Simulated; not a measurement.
# Zn2, PBE: a self-consistent calculation at fixed positions

Program: an electronic-structure code (development build), plane waves with its own PAW datasets. The cell is a known structure type with other elements put in, then strained and with its atoms displaced. It was generated, and needn't be a real material.

## Input

Lengths are in Å, energies in eV and positions fractional. Keys for the starting density, mixing and convergence are left out.

```yaml
crystal:
  lattice:
    - [2.868156, -0.001517, -0.004094]
    - [-1.435392, 2.486423, -0.000107]
    - [-0.006378, -0.003875, 4.475561]
  atoms:
    - { symbol: Zn, position: [0.306798, 0.64345, 0.254172] }
    - { symbol: Zn, position: [0.699693, 0.333272, 0.756498] }
kpoints:
  mp_grid: { grid: [7, 7, 4], shift: [0.5, 0.0, 0.0] }
magnetization:
  spin_polarized: false
scf:
  occupations: { method: fermi_dirac }
  lower_state_search: "off"
hamiltonian:
  pseudopotentials: { kind: paw }
  xc: pbe
basis:
  ecutwfc: 420
```

## Result

- Free energy: -6637.9923 eV per cell, -3318.9961 eV per atom (its zero depends on the PAW datasets)
- Energy extrapolated to zero smearing: -6637.9837 eV per cell
- Valence electrons: 24
- k-points at the start of the run: 99
- Spin: not polarised

Electrons near each atom are the smooth valence density's integral over a sphere (radii in Å: Zn 1.40). The spheres may overlap, only waves up to 11 Å⁻¹ are summed, and the values aren't ionic charges.

| Atom | Electrons |
|---|---|
| Zn 1 | 11.12 |
| Zn 2 | 11.12 |

Long-wave Fourier components of the smooth valence density, as its integral over the cell times exp(-iG·r), in electrons:

| h k l | d, Å | Re | Im |
|---|---|---|---|
| 0 0 1 | 4.476 | 0.15 | 0.00 |
| 0 1 0 | 2.486 | -8.40 | -0.61 |
| 1 -1 0 | 2.486 | -8.89 | 0.83 |
| 1 0 0 | 2.483 | -4.93 | 0.10 |
| 0 0 2 | 2.238 | -13.8 | 0.93 |
| 0 1 -1 | 2.175 | -11.2 | -1.20 |
| 1 0 -1 | 2.174 | 12.8 | 0.17 |
| 1 -1 -1 | 2.174 | -10.9 | 0.66 |
| 0 1 1 | 2.171 | 11.1 | 0.44 |
| 1 -1 1 | 2.171 | 10.7 | -1.37 |
| 1 0 1 | 2.168 | -12.8 | 0.69 |
| 1 0 -2 | 1.665 | 3.73 | 0.17 |
| 0 1 -2 | 1.665 | 5.90 | 0.83 |
| 1 -1 -2 | 1.664 | 6.32 | -0.17 |

This state isn't known to be the ground state.
